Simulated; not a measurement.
# PEu, a composed functional: a self-consistent calculation at fixed positions

Program: an electronic-structure code (development build), plane waves with its own PAW datasets. The cell is a known structure type with other elements put in, at an estimated volume. It was generated, and needn't be a real material.

## Input

Lengths are in Å, energies in eV and positions fractional. Keys for the starting density, mixing and convergence are left out.

```yaml
crystal:
  lattice:
    - [0.0, 2.850745, 2.850745]
    - [2.850745, 0.0, 2.850745]
    - [2.850745, 2.850745, 0.0]
  atoms:
    - { symbol: P, position: [0.0, 0.0, 0.0] }
    - { symbol: Eu, position: [0.5, 0.5, 0.5] }
kpoints:
  mp_grid: { grid: [6, 6, 6], shift: [0.0, 0.0, 0.0] }
magnetization:
  spin_polarized: false
scf:
  occupations: { method: fermi_dirac, width: 0.0385 }
  lower_state_search: "off"
hamiltonian:
  pseudopotentials: { kind: paw }
  xc: { exchange: { pbe: 0.44, slater: 0.56 }, correlation: lyp }
basis:
  ecutwfc: 420
```

## Result

- Free energy: -9333.2680 eV per cell, -4666.6340 eV per atom (its zero depends on the PAW datasets)
- Energy extrapolated to zero smearing: -9333.1527 eV per cell
- Valence electrons: 22
- k-points at the start of the run: 16
- Spin: not polarised

Electrons near each atom are the smooth valence density's integral over a sphere (radii in Å: P 1.39, Eu 1.40). The spheres may overlap, only waves up to 11 Å⁻¹ are summed, and the values aren't ionic charges.

| Atom | Electrons |
|---|---|
| P 1 | 4.56 |
| Eu 2 | 14.77 |

Long-wave Fourier components of the smooth valence density, as its integral over the cell times exp(-iG·r), in electrons:

| h k l | d, Å | Re | Im |
|---|---|---|---|
| 0 1 0 | 3.292 | -8.15 | 0.00 |
| 1 0 0 | 3.292 | -8.15 | 0.00 |
| 1 1 1 | 3.292 | -8.15 | 0.00 |
| 0 0 1 | 3.292 | -8.15 | 0.00 |
| 0 1 1 | 2.851 | 10.7 | 0.00 |
| 1 0 1 | 2.851 | 10.7 | 0.00 |
| 1 1 0 | 2.851 | 10.7 | 0.00 |
| 1 1 2 | 2.016 | 6.24 | 0.00 |
| 1 -1 0 | 2.016 | 6.24 | 0.00 |
| 0 1 -1 | 2.016 | 6.24 | 0.00 |
| 1 0 -1 | 2.016 | 6.24 | 0.00 |
| 1 2 1 | 2.016 | 6.24 | 0.00 |
| 2 1 1 | 2.016 | 6.24 | 0.00 |
| 0 2 1 | 1.719 | -4.47 | 0.00 |

This state isn't known to be the ground state.
